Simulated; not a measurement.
# Rb2Au2O4, r2SCAN: a self-consistent calculation at fixed positions

Program: an electronic-structure code (development build), plane waves with its own PAW datasets. The cell is a slab in vacuum. It was generated, and needn't be a real material.

## Input

Lengths are in Å, energies in eV and positions fractional. Keys for the starting density, mixing and convergence are left out.

```yaml
crystal:
  lattice:
    - [5.802078, 0.0, 0.0]
    - [-0.001031, -6.318158, 0.0]
    - [0.0, 0.0, 12.588694]
  atoms:
    - { symbol: Rb, position: [0.718103, 0.374153, 0.020308] }
    - { symbol: Rb, position: [0.20609, 0.7506, 0.148138] }
    - { symbol: Au, position: [0.73138, 0.185142, 0.267487] }
    - { symbol: Au, position: [0.226843, 0.206751, 0.2576] }
    - { symbol: O, position: [0.959368, 0.956462, 0.291476] }
    - { symbol: O, position: [0.519848, 0.383468, 0.227103] }
    - { symbol: O, position: [0.019727, 0.372954, 0.227129] }
    - { symbol: O, position: [0.519506, 0.015473, 0.29901] }
kpoints:
  mp_grid: { grid: [3, 3, 1], shift: [0.5, 0.5, 0.0] }
magnetization:
  spin_polarized: false
scf:
  occupations: { method: fermi_dirac }
  lower_state_search: "off"
hamiltonian:
  pseudopotentials: { kind: paw }
  xc: r2scan
basis:
  ecutwfc: 500
```

## Result

- Free energy: -35146.2437 eV per cell, -4393.2805 eV per atom (its zero depends on the PAW datasets)
- Energy extrapolated to zero smearing: -35146.1786 eV per cell
- Valence electrons: 80
- k-points at the start of the run: 5
- Spin: not polarised

Electrons near each atom are the smooth valence density's integral over a sphere (radii in Å: Rb 1.40, Au 1.40, O 0.95). The spheres may overlap, only waves up to 11 Å⁻¹ are summed, and the values aren't ionic charges.

| Atom | Electrons |
|---|---|
| Rb 1 | 7.45 |
| Rb 2 | 7.48 |
| Au 3 | 19.15 |
| Au 4 | 18.75 |
| O 5 | 5.56 |
| O 6 | 5.74 |
| O 7 | 6.00 |
| O 8 | 5.89 |

Long-wave Fourier components of the smooth valence density, as its integral over the cell times exp(-iG·r), in electrons:

| h k l | d, Å | Re | Im |
|---|---|---|---|
| 0 0 1 | 12.589 | 8.46 | -68.0 |
| 0 1 0 | 6.318 | 9.13 | -36.1 |
| 0 0 2 | 6.294 | -48.9 | -0.69 |
| 1 0 0 | 5.802 | 0.86 | 2.24 |
| 0 1 1 | 5.647 | -42.1 | -12.5 |
| 0 1 -1 | 5.647 | 22.2 | 12.8 |
| 1 0 1 | 5.269 | -2.12 | -0.69 |
| 1 0 -1 | 5.269 | 2.44 | 2.68 |
| 0 1 2 | 4.459 | -8.94 | 38.4 |
| 0 1 -2 | 4.459 | -21.5 | 17.3 |
| 1 -1 0 | 4.274 | -8.04 | -3.96 |
| 1 1 0 | 4.273 | 9.49 | 3.24 |
| 1 0 2 | 4.266 | -9.00 | 3.78 |
| 1 0 -2 | 4.266 | 4.64 | 7.54 |

This state isn't known to be the ground state.
